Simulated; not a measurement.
# Ca2V2Bi4, PBE: a self-consistent calculation at fixed positions

Program: an electronic-structure code (development build), plane waves with its own PAW datasets. The cell is a known structure type with other elements put in, then strained and with its atoms displaced. It was generated, and needn't be a real material.

## Input

Lengths are in Å, energies in eV and positions fractional. Keys for the starting density, mixing and convergence are left out.

```yaml
crystal:
  lattice:
    - [4.501939, 0.024353, 0.01792]
    - [0.024353, 4.48848, 0.011382]
    - [0.044124, 0.028026, 11.09545]
  atoms:
    - { symbol: Ca, position: [0.067416, 0.551915, 0.722254] }
    - { symbol: Ca, position: [0.482762, 0.025329, 0.23485] }
    - { symbol: V, position: [0.968785, 0.081995, 0.001258] }
    - { symbol: V, position: [0.494076, 0.537166, 0.968803] }
    - { symbol: Bi, position: [0.006259, 0.098498, 0.515283] }
    - { symbol: Bi, position: [0.458392, 0.468195, 0.527181] }
    - { symbol: Bi, position: [0.052883, 0.437549, 0.189438] }
    - { symbol: Bi, position: [0.575022, 0.955085, 0.840756] }
kpoints:
  mp_grid: { grid: [4, 4, 2], shift: [0.0, 0.0, 0.5] }
magnetization:
  spin_polarized: false
scf:
  occupations: { method: fermi_dirac }
  lower_state_search: "off"
hamiltonian:
  pseudopotentials: { kind: paw }
  xc: pbe
basis:
  ecutwfc: 420
```

## Result

- Free energy: -59041.8626 eV per cell, -7380.2328 eV per atom (its zero depends on the PAW datasets)
- Energy extrapolated to zero smearing: -59041.7394 eV per cell
- Valence electrons: 106
- k-points at the start of the run: 16
- Spin: not polarised

Electrons near each atom are the smooth valence density's integral over a sphere (radii in Å: Ca 1.40, V 1.40, Bi 1.40). The spheres may overlap, only waves up to 11 Å⁻¹ are summed, and the values aren't ionic charges.

| Atom | Electrons |
|---|---|
| Ca 1 | 8.55 |
| Ca 2 | 8.49 |
| V 3 | 11.90 |
| V 4 | 11.98 |
| Bi 5 | 13.00 |
| Bi 6 | 13.04 |
| Bi 7 | 13.01 |
| Bi 8 | 13.16 |

Long-wave Fourier components of the smooth valence density, as its integral over the cell times exp(-iG·r), in electrons:

| h k l | d, Å | Re | Im |
|---|---|---|---|
| 0 0 1 | 11.095 | 8.86 | 4.78 |
| 0 0 2 | 5.548 | 15.6 | -3.92 |
| 1 0 0 | 4.502 | 0.22 | -4.05 |
| 0 1 0 | 4.488 | -2.30 | -11.2 |
| 1 0 1 | 4.183 | -8.12 | -0.21 |
| 0 1 1 | 4.168 | -4.64 | 6.13 |
| 1 0 -1 | 4.160 | 0.92 | 13.1 |
| 0 1 -1 | 4.154 | 13.5 | 3.81 |
| 0 0 3 | 3.698 | -17.0 | 18.4 |
| 1 0 2 | 3.509 | -8.64 | -14.1 |
| 0 1 2 | 3.498 | -6.27 | 3.75 |
| 1 0 -2 | 3.482 | 6.63 | 19.0 |
| 0 1 -2 | 3.481 | 7.40 | -21.5 |
| 1 1 0 | 3.196 | 4.07 | -0.41 |

This state isn't known to be the ground state.
